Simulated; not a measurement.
# Zn2Ti4O8, PBE +U: a self-consistent calculation at fixed positions

Program: an electronic-structure code (development build), plane waves with its own PAW datasets. The cell is a known structure type with other elements put in, at an estimated volume. It was generated, and needn't be a real material.

## Input

Lengths are in Å, energies in eV and positions fractional. Keys for the starting density, mixing and convergence are left out.

```yaml
crystal:
  lattice:
    - [0.0, 4.36047079, 4.36047079]
    - [4.36047079, 0.0, 4.36047079]
    - [4.36047079, 4.36047079, 0.0]
  atoms:
    - { symbol: Zn, position: [0.125, 0.125, 0.125], spin: 0.0 }
    - { symbol: Zn, position: [0.875, 0.875, 0.875], spin: 0.0 }
    - { symbol: Ti, position: [0.5, 0.5, 0.5], spin: 1.0 }
    - { symbol: Ti, position: [0.0, 0.5, 0.5], spin: 1.0 }
    - { symbol: Ti, position: [0.5, 0.5, 0.0], spin: -1.0 }
    - { symbol: Ti, position: [0.5, 0.0, 0.5], spin: -1.0 }
    - { symbol: O, position: [0.2605, 0.2605, 0.2605], spin: 0.0 }
    - { symbol: O, position: [0.2815, 0.7395, 0.7395], spin: 0.0 }
    - { symbol: O, position: [0.2605, 0.2605, 0.7185], spin: 0.0 }
    - { symbol: O, position: [0.7395, 0.2815, 0.7395], spin: 0.0 }
    - { symbol: O, position: [0.7185, 0.2605, 0.2605], spin: 0.0 }
    - { symbol: O, position: [0.7395, 0.7395, 0.7395], spin: 0.0 }
    - { symbol: O, position: [0.2605, 0.7185, 0.2605], spin: 0.0 }
    - { symbol: O, position: [0.7395, 0.7395, 0.2815], spin: 0.0 }
kpoints:
  mp_grid: { grid: [4, 4, 4], shift: [0.0, 0.0, 0.0] }
magnetization:
  spin_polarized: true
scf:
  occupations: { method: cold, width: 0.1 }
hamiltonian:
  pseudopotentials: { kind: paw }
  xc: pbe
  hubbard: { projectors: atomic, sites: [{ species: Ti, l: d, u_eff: 6.4 }] }
basis:
  ecutwfc: 420
```

## Result

- Free energy: -21167.6671 eV per cell, -1511.9762 eV per atom (its zero depends on the PAW datasets)
- Energy extrapolated to zero smearing: -21167.6671 eV per cell
- Valence electrons: 120
- k-points at the start of the run: 36 (the crystal's symmetry wasn't imposed)
- Spin: collinear
- Total spin moment of the cell: about 0.0 μB

Electrons near each atom are the smooth valence density's integral over a sphere (radii in Å: Zn 1.40, Ti 1.40, O 0.95). The spheres may overlap, only waves up to 11 Å⁻¹ are summed, and the values aren't ionic charges. The spin moments are the program's own, from other spheres that don't overlap.

| Atom | Electrons | Spin moment, μB |
|---|---|---|
| Zn 1 | 11.44 | 0.00 |
| Zn 2 | 11.44 | 0.00 |
| Ti 3 | 11.23 | 0.75 |
| Ti 4 | 11.22 | 0.74 |
| Ti 5 | 11.23 | -0.75 |
| Ti 6 | 11.22 | -0.74 |
| O 7 | 5.75 | 0.00 |
| O 8 | 5.75 | 0.01 |
| O 9 | 5.75 | 0.00 |
| O 10 | 5.75 | -0.01 |
| O 11 | 5.75 | 0.01 |
| O 12 | 5.75 | 0.00 |
| O 13 | 5.75 | -0.01 |
| O 14 | 5.75 | 0.00 |

Long-wave Fourier components of the smooth valence density, as its integral over the cell times exp(-iG·r), in electrons:

| h k l | d, Å | Re | Im |
|---|---|---|---|
| 0 0 1 | 5.035 | -9.06 | 0.00 |
| 0 1 0 | 5.035 | -9.06 | 0.00 |
| 1 0 0 | 5.035 | -9.06 | 0.00 |
| 1 1 1 | 5.035 | 9.06 | 0.00 |
| 0 1 -1 | 3.083 | 17.9 | 0.00 |
| 1 0 -1 | 3.083 | 17.9 | 0.00 |
| 1 1 2 | 3.083 | -17.7 | 0.00 |
| 1 2 1 | 3.083 | -17.9 | 0.00 |
| 1 -1 0 | 3.083 | 17.7 | 0.00 |
| 2 1 1 | 3.083 | -17.9 | 0.00 |
| 0 1 2 | 2.630 | -22.7 | 0.00 |
| 0 2 1 | 2.630 | -22.9 | 0.00 |
| 1 0 2 | 2.630 | -23.0 | 0.00 |
| 1 1 -1 | 2.630 | 22.8 | 0.00 |

This state isn't known to be the ground state.
